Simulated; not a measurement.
# BrN2C14H8, a composed functional: a self-consistent calculation at fixed positions

Program: an electronic-structure code (development build), plane waves with its own PAW datasets. The cell is a crystal's, with a point defect. It was generated, and needn't be a real material.

## Input

Lengths are in Å, energies in eV and positions fractional. Keys for the starting density, mixing and convergence are left out.

```yaml
crystal:
  lattice:
    - [4.689755, 4.232124, -0.029553]
    - [4.667754, -4.207746, -0.029106]
    - [0.221284, 0.00087, -8.03708]
  atoms:
    - { symbol: Br, position: [0.108953, 0.111062, 0.790821] }
    - { symbol: "N", position: [0.416108, 0.422399, 0.399534] }
    - { symbol: "N", position: [0.412803, 0.416305, 0.886374] }
    - { symbol: C, position: [0.667561, 0.680785, 0.031462] }
    - { symbol: C, position: [0.669342, 0.681204, 0.527653] }
    - { symbol: C, position: [0.576372, 0.881991, 0.075755] }
    - { symbol: C, position: [0.590981, 0.872979, 0.564797] }
    - { symbol: C, position: [0.878014, 0.600793, 0.067191] }
    - { symbol: C, position: [0.871459, 0.575613, 0.577669] }
    - { symbol: H, position: [0.446808, 0.922822, 0.028868] }
    - { symbol: H, position: [0.451907, 0.934144, 0.525376] }
    - { symbol: H, position: [0.928957, 0.446567, 0.038015] }
    - { symbol: H, position: [0.920139, 0.442, 0.527748] }
    - { symbol: C, position: [0.710796, 0.00449, 0.163961] }
    - { symbol: C, position: [0.714696, 0.006474, 0.655749] }
    - { symbol: C, position: [0.005649, 0.722442, 0.154062] }
    - { symbol: C, position: [0.004586, 0.708417, 0.648684] }
    - { symbol: H, position: [0.655796, 0.162444, 0.176241] }
    - { symbol: H, position: [0.658025, 0.165022, 0.687898] }
    - { symbol: H, position: [0.156501, 0.65936, 0.178631] }
    - { symbol: H, position: [0.162761, 0.656595, 0.677117] }
    - { symbol: C, position: [0.927223, 0.926332, 0.196377] }
    - { symbol: C, position: [0.935348, 0.924274, 0.688864] }
    - { symbol: C, position: [0.534225, 0.53853, 0.450445] }
    - { symbol: C, position: [0.531377, 0.517451, 0.957435] }
kpoints:
  mp_grid: { grid: [3, 3, 3], shift: [0.5, 0.5, 0.0] }
magnetization:
  spin_polarized: false
scf:
  occupations: { method: gaussian, width: 0.1707 }
  lower_state_search: "off"
hamiltonian:
  pseudopotentials: { kind: paw }
  xc: { exchange: { pbe: 0.15, b88: 0.85 }, correlation: lda }
total_charge: -1
basis:
  ecutwfc: 420
```

## Result

- Free energy: -7333.7287 eV per cell, -293.3491 eV per atom (its zero depends on the PAW datasets)
- Energy extrapolated to zero smearing: -7333.7075 eV per cell
- Valence electrons: 82
- k-points at the start of the run: 14
- Spin: not polarised

Electrons near each atom are the smooth valence density's integral over a sphere (radii in Å: Br 1.40, N 1.02, C 1.06, H 0.66). The spheres may overlap, only waves up to 11 Å⁻¹ are summed, and the values aren't ionic charges.

| Atom | Electrons |
|---|---|
| Br 1 | 6.24 |
| N 2 | 5.22 |
| N 3 | 5.21 |
| C 4 | 4.70 |
| C 5 | 4.94 |
| C 6 | 4.89 |
| C 7 | 4.98 |
| C 8 | 4.81 |
| C 9 | 4.80 |
| H 10 | 1.14 |
| H 11 | 1.04 |
| H 12 | 0.98 |
| H 13 | 1.07 |
| C 14 | 4.68 |
| C 15 | 4.57 |
| C 16 | 4.87 |
| C 17 | 4.72 |
| H 18 | 0.98 |
| H 19 | 0.92 |
| H 20 | 0.99 |
| H 21 | 0.94 |
| C 22 | 4.40 |
| C 23 | 4.39 |
| C 24 | 4.84 |
| C 25 | 4.66 |

Long-wave Fourier components of the smooth valence density, as its integral over the cell times exp(-iG·r), in electrons:

| h k l | d, Å | Re | Im |
|---|---|---|---|
| 0 0 1 | 8.036 | 1.07 | 5.39 |
| 1 0 0 | 6.282 | -2.93 | 17.4 |
| 0 1 0 | 6.250 | -2.44 | 17.8 |
| 1 0 1 | 5.005 | 4.40 | 2.53 |
| 0 1 1 | 4.988 | 5.22 | 1.58 |
| 1 0 -1 | 4.895 | -2.35 | -4.92 |
| 0 1 -1 | 4.880 | -2.56 | -3.45 |
| 1 1 0 | 4.676 | -4.55 | 10.5 |
| 1 -1 0 | 4.220 | 18.4 | 0.26 |
| 1 1 1 | 4.102 | 4.19 | -0.04 |
| 0 0 2 | 4.018 | 7.48 | -16.5 |
| 1 1 -1 | 3.983 | -3.85 | -1.17 |
| 1 -1 1 | 3.736 | 1.06 | 2.88 |
| 1 -1 -1 | 3.736 | 0.22 | -4.18 |

This state isn't known to be the ground state.
